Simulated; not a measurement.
# Er4As4, PBE: a self-consistent calculation at fixed positions

Program: an electronic-structure code (development build), plane waves with its own PAW datasets. The cell is strained, with displaced atoms. It was generated, and needn't be a real material.

## Input

Lengths are in Å, energies in eV and positions fractional. Keys for the starting density, mixing and convergence are left out.

```yaml
crystal:
  lattice:
    - [-5.676223, -0.028526, 0.037397]
    - [-0.037397, 0.017264, 5.67348]
    - [2.847939, 5.725631, 2.835305]
  atoms:
    - { symbol: Er, position: [0.009755, 0.995325, 0.995161] }
    - { symbol: Er, position: [0.514245, 0.492041, 0.010526] }
    - { symbol: Er, position: [0.736517, 0.756747, 0.493694] }
    - { symbol: Er, position: [0.253096, 0.249992, 0.486891] }
    - { symbol: As, position: [0.759376, 0.254599, 0.5028] }
    - { symbol: As, position: [0.246472, 0.743919, 0.493562] }
    - { symbol: As, position: [0.000417, 0.502148, 0.001444] }
    - { symbol: As, position: [0.495685, 0.003793, 0.999746] }
kpoints:
  mp_grid: { grid: [4, 4, 3], shift: [0.5, 0.5, 0.5] }
magnetization:
  spin_polarized: false
scf:
  occupations: { method: fermi_dirac }
  lower_state_search: "off"
hamiltonian:
  pseudopotentials: { kind: paw }
  xc: pbe
basis:
  ecutwfc: 420
```

## Result

- Free energy: -67778.6617 eV per cell, -8472.3327 eV per atom (its zero depends on the PAW datasets)
- Energy extrapolated to zero smearing: -67777.6006 eV per cell
- Valence electrons: 148
- k-points at the start of the run: 24
- Spin: not polarised

Electrons near each atom are the smooth valence density's integral over a sphere (radii in Å: Er 1.40, As 1.40). The spheres may overlap, only waves up to 11 Å⁻¹ are summed, and the values aren't ionic charges.

| Atom | Electrons |
|---|---|
| Er 1 | 20.05 |
| Er 2 | 20.03 |
| Er 3 | 20.04 |
| Er 4 | 20.04 |
| As 5 | 14.26 |
| As 6 | 14.22 |
| As 7 | 14.26 |
| As 8 | 14.24 |

Long-wave Fourier components of the smooth valence density, as its integral over the cell times exp(-iG·r), in electrons:

| h k l | d, Å | Re | Im |
|---|---|---|---|
| 0 0 1 | 5.702 | 0.04 | -3.44 |
| 1 0 -1 | 5.102 | 2.37 | -1.59 |
| 0 1 1 | 5.092 | 0.02 | 1.38 |
| 0 1 0 | 5.067 | -0.07 | -0.54 |
| 1 0 0 | 5.061 | -0.83 | 0.05 |
| 1 1 0 | 4.039 | -0.07 | -1.79 |
| 1 -1 -1 | 3.986 | -0.02 | -4.71 |
| 1 1 -1 | 3.300 | 18.5 | -1.48 |
| 1 1 1 | 3.292 | 18.5 | 0.85 |
| 1 -1 -2 | 3.285 | 18.1 | -4.36 |
| 1 -1 0 | 3.250 | 18.1 | -2.04 |
| 1 0 -2 | 3.173 | -3.31 | -2.30 |
| 0 1 2 | 3.167 | -0.02 | 2.85 |
| 0 1 -1 | 3.149 | 0.19 | -1.97 |

This state isn't known to be the ground state.
